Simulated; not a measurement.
# Ta4, PBE: a self-consistent calculation at fixed positions

Program: an electronic-structure code (development build), plane waves with its own PAW datasets. The cell is strained, with displaced atoms. It was generated, and needn't be a real material.

## Input

Lengths are in Å, energies in eV and positions fractional. Keys for the starting density, mixing and convergence are left out.

```yaml
crystal:
  lattice:
    - [-4.244295, -0.029183, 0.019632]
    - [-0.019632, 0.00136, 4.324062]
    - [2.141515, 4.190447, 2.153576]
  atoms:
    - { symbol: Ta, position: [0.004171, 0.033596, 0.944071] }
    - { symbol: Ta, position: [0.493323, 0.485043, 0.994847] }
    - { symbol: Ta, position: [0.760035, 0.723014, 0.497519] }
    - { symbol: Ta, position: [0.244057, 0.201694, 0.511923] }
kpoints:
  mp_grid: { grid: [5, 5, 4], shift: [0.0, 0.0, 0.5] }
magnetization:
  spin_polarized: false
scf:
  occupations: { method: fermi_dirac }
  lower_state_search: "off"
hamiltonian:
  pseudopotentials: { kind: paw }
  xc: pbe
basis:
  ecutwfc: 420
```

## Result

- Free energy: -39727.6863 eV per cell, -9931.9216 eV per atom (its zero depends on the PAW datasets)
- Energy extrapolated to zero smearing: -39727.6074 eV per cell
- Valence electrons: 52
- k-points at the start of the run: 50
- Spin: not polarised

Electrons near each atom are the smooth valence density's integral over a sphere (radii in Å: Ta 1.40). The spheres may overlap, only waves up to 11 Å⁻¹ are summed, and the values aren't ionic charges.

| Atom | Electrons |
|---|---|
| Ta 1 | 11.32 |
| Ta 2 | 11.23 |
| Ta 3 | 11.25 |
| Ta 4 | 11.28 |

Long-wave Fourier components of the smooth valence density, as its integral over the cell times exp(-iG·r), in electrons:

| h k l | d, Å | Re | Im |
|---|---|---|---|
| 0 0 1 | 4.175 | -0.53 | 3.96 |
| 0 1 1 | 3.841 | -0.37 | 0.05 |
| 0 1 0 | 3.838 | 0.97 | -2.33 |
| 1 0 -1 | 3.805 | -2.20 | -3.23 |
| 1 0 0 | 3.762 | 0.87 | -0.59 |
| 1 1 0 | 3.043 | 0.18 | -3.67 |
| 1 -1 -1 | 3.015 | 0.22 | 1.25 |
| 1 1 -1 | 2.470 | 18.6 | 0.22 |
| 1 -1 -2 | 2.456 | 18.9 | -4.89 |
| 1 1 1 | 2.448 | 19.4 | 3.28 |
| 1 -1 0 | 2.432 | 19.1 | -1.76 |
| 1 0 -2 | 2.342 | 0.12 | -2.90 |
| 0 1 2 | 2.341 | -0.69 | 1.40 |
| 0 1 -1 | 2.340 | -1.69 | -2.99 |

This state isn't known to be the ground state.
